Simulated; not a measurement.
# Cl8Ag2Au2, a composed functional: a self-consistent calculation at fixed positions

Program: an electronic-structure code (development build), plane waves with its own PAW datasets. The cell is strained, with displaced atoms. It was generated, and needn't be a real material.

## Input

Lengths are in Å, energies in eV and positions fractional. Keys for the starting density, mixing and convergence are left out.

```yaml
crystal:
  lattice:
    - [0.004944, 4.007491, 0.001035]
    - [3.013247, -1.99865, 5.409528]
    - [9.911236, 2.014593, -5.382784]
  atoms:
    - { symbol: Cl, position: [0.296524, 0.139101, 0.147599] }
    - { symbol: Cl, position: [0.840923, 0.362833, 0.34542] }
    - { symbol: Cl, position: [0.701015, 0.881632, 0.848552] }
    - { symbol: Cl, position: [0.181579, 0.627504, 0.646557] }
    - { symbol: Cl, position: [0.226584, 0.322759, 0.909288] }
    - { symbol: Cl, position: [0.314694, 0.178605, 0.590762] }
    - { symbol: Cl, position: [0.756413, 0.672244, 0.089649] }
    - { symbol: Cl, position: [0.682166, 0.823063, 0.414832] }
    - { symbol: Ag, position: [0.734873, 0.25203, 0.747435] }
    - { symbol: Ag, position: [0.25607, 0.751953, 0.251509] }
    - { symbol: Au, position: [0.009403, 0.998611, 0.995952] }
    - { symbol: Au, position: [0.500526, 0.506343, 0.497304] }
kpoints:
  mp_grid: { grid: [5, 3, 2], shift: [0.0, 0.0, 0.0] }
magnetization:
  spin_polarized: false
scf:
  occupations: { method: fermi_dirac, width: 0.0321 }
  lower_state_search: "off"
hamiltonian:
  pseudopotentials: { kind: paw }
  xc: { exchange: r2scan, correlation: pbe }
basis:
  ecutwfc: 500
```

## Result

- Free energy: -50205.5658 eV per cell, -4183.7971 eV per atom (its zero depends on the PAW datasets)
- Energy extrapolated to zero smearing: -50205.5658 eV per cell
- Valence electrons: 132
- k-points at the start of the run: 16
- Spin: not polarised

Electrons near each atom are the smooth valence density's integral over a sphere (radii in Å: Cl 1.28, Ag 1.40, Au 1.40). The spheres may overlap, only waves up to 11 Å⁻¹ are summed, and the values aren't ionic charges.

| Atom | Electrons |
|---|---|
| Cl 1 | 6.28 |
| Cl 2 | 6.23 |
| Cl 3 | 6.31 |
| Cl 4 | 6.32 |
| Cl 5 | 6.33 |
| Cl 6 | 6.31 |
| Cl 7 | 6.29 |
| Cl 8 | 6.38 |
| Ag 9 | 17.91 |
| Ag 10 | 17.88 |
| Au 11 | 18.15 |
| Au 12 | 18.16 |

Long-wave Fourier components of the smooth valence density, as its integral over the cell times exp(-iG·r), in electrons:

| h k l | d, Å | Re | Im |
|---|---|---|---|
| 0 0 1 | 11.276 | -0.49 | 0.28 |
| 0 1 0 | 6.193 | -0.02 | -0.11 |
| 0 0 2 | 5.638 | 1.98 | 0.71 |
| 0 1 1 | 5.454 | 62.9 | -0.13 |
| 0 1 -1 | 5.404 | 1.98 | -1.70 |
| 0 1 2 | 4.192 | -0.60 | 2.40 |
| 0 1 -2 | 4.147 | 0.71 | 0.34 |
| 1 0 1 | 3.764 | 6.57 | -1.28 |
| 1 -1 0 | 3.759 | 7.26 | -0.03 |
| 0 0 3 | 3.759 | 0.75 | 0.65 |
| 1 0 0 | 3.758 | -3.06 | -1.11 |
| 1 -1 1 | 3.757 | 4.38 | -1.57 |
| 1 0 2 | 3.409 | -12.6 | 0.19 |
| 1 -1 -1 | 3.401 | 13.1 | -1.79 |

This state isn't known to be the ground state.
